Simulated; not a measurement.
# Eu4Zn4P6, a composed functional: a self-consistent calculation at fixed positions

Program: an electronic-structure code (development build), plane waves with its own PAW datasets. The cell matches entry 1562572 of the Crystallography Open Database, at 1.037 times its volume per atom.

## Input

Lengths are in Å, energies in eV and positions fractional. Keys for the starting density, mixing and convergence are left out.

```yaml
crystal:
  lattice:
    - [7.92096676, 2.08845729, 0.0]
    - [7.92096676, -2.08845729, 0.0]
    - [6.97842586, 0.0, -9.38036174]
  atoms:
    - { symbol: Eu, position: [0.26968, 0.26968, 0.33289] }
    - { symbol: Eu, position: [0.73032, 0.73032, 0.66711] }
    - { symbol: Eu, position: [0.39134, 0.39134, 0.95219] }
    - { symbol: Eu, position: [0.60866, 0.60866, 0.04781] }
    - { symbol: Zn, position: [0.04032, 0.04032, 0.68382] }
    - { symbol: Zn, position: [0.95968, 0.95968, 0.31618] }
    - { symbol: Zn, position: [0.40964, 0.40964, 0.65175] }
    - { symbol: Zn, position: [0.59036, 0.59036, 0.34825] }
    - { symbol: P, position: [0.0711, 0.0711, 0.8829] }
    - { symbol: P, position: [0.9289, 0.9289, 0.1171] }
    - { symbol: P, position: [0.151, 0.151, 0.2038] }
    - { symbol: P, position: [0.849, 0.849, 0.7962] }
    - { symbol: P, position: [0.3875, 0.3875, 0.4599] }
    - { symbol: P, position: [0.6125, 0.6125, 0.5401] }
kpoints:
  mp_grid: { grid: [5, 5, 2], shift: [0.5, 0.5, 0.0] }
magnetization:
  spin_polarized: false
scf:
  occupations: { method: fermi_dirac }
  lower_state_search: "off"
hamiltonian:
  pseudopotentials: { kind: paw }
  xc:
    exchange: { pbe: { weight: 1.0, kappa: 1.297, mu: 0.1773 } }
    correlation: lyp
basis:
  ecutwfc: 420
```

## Result

- Free energy: -52563.4044 eV per cell, -3754.5289 eV per atom (its zero depends on the PAW datasets)
- Energy extrapolated to zero smearing: -52562.2216 eV per cell
- Valence electrons: 146
- k-points at the start of the run: 18
- Spin: not polarised

Electrons near each atom are the smooth valence density's integral over a sphere (radii in Å: Eu 1.40, Zn 1.40, P 1.39). The spheres may overlap, only waves up to 11 Å⁻¹ are summed, and the values aren't ionic charges.

| Atom | Electrons |
|---|---|
| Eu 1 | 14.73 |
| Eu 2 | 14.73 |
| Eu 3 | 14.72 |
| Eu 4 | 14.72 |
| Zn 5 | 11.32 |
| Zn 6 | 11.32 |
| Zn 7 | 11.29 |
| Zn 8 | 11.29 |
| P 9 | 4.58 |
| P 10 | 4.58 |
| P 11 | 4.58 |
| P 12 | 4.58 |
| P 13 | 4.60 |
| P 14 | 4.60 |

Long-wave Fourier components of the smooth valence density, as its integral over the cell times exp(-iG·r), in electrons:

| h k l | d, Å | Re | Im |
|---|---|---|---|
| 0 0 1 | 9.380 | -7.55 | 0.00 |
| 1 1 1 | 7.881 | -1.00 | 0.00 |
| 1 1 0 | 6.355 | 9.66 | 0.00 |
| 1 1 2 | 5.757 | -6.01 | 0.00 |
| 0 0 2 | 4.690 | -11.2 | 0.00 |
| 1 1 -1 | 4.220 | 14.8 | 0.00 |
| 1 0 0 | 3.968 | -14.8 | 0.00 |
| 0 1 0 | 3.968 | -14.8 | 0.00 |
| 2 2 2 | 3.941 | -19.3 | 0.00 |
| 0 1 1 | 3.927 | -12.2 | 0.00 |
| 1 0 1 | 3.927 | -12.2 | 0.00 |
| 1 1 3 | 3.864 | -12.5 | 0.00 |
| 2 2 1 | 3.770 | -26.5 | 0.00 |
| 2 2 3 | 3.510 | -0.92 | 0.00 |

This state isn't known to be the ground state.
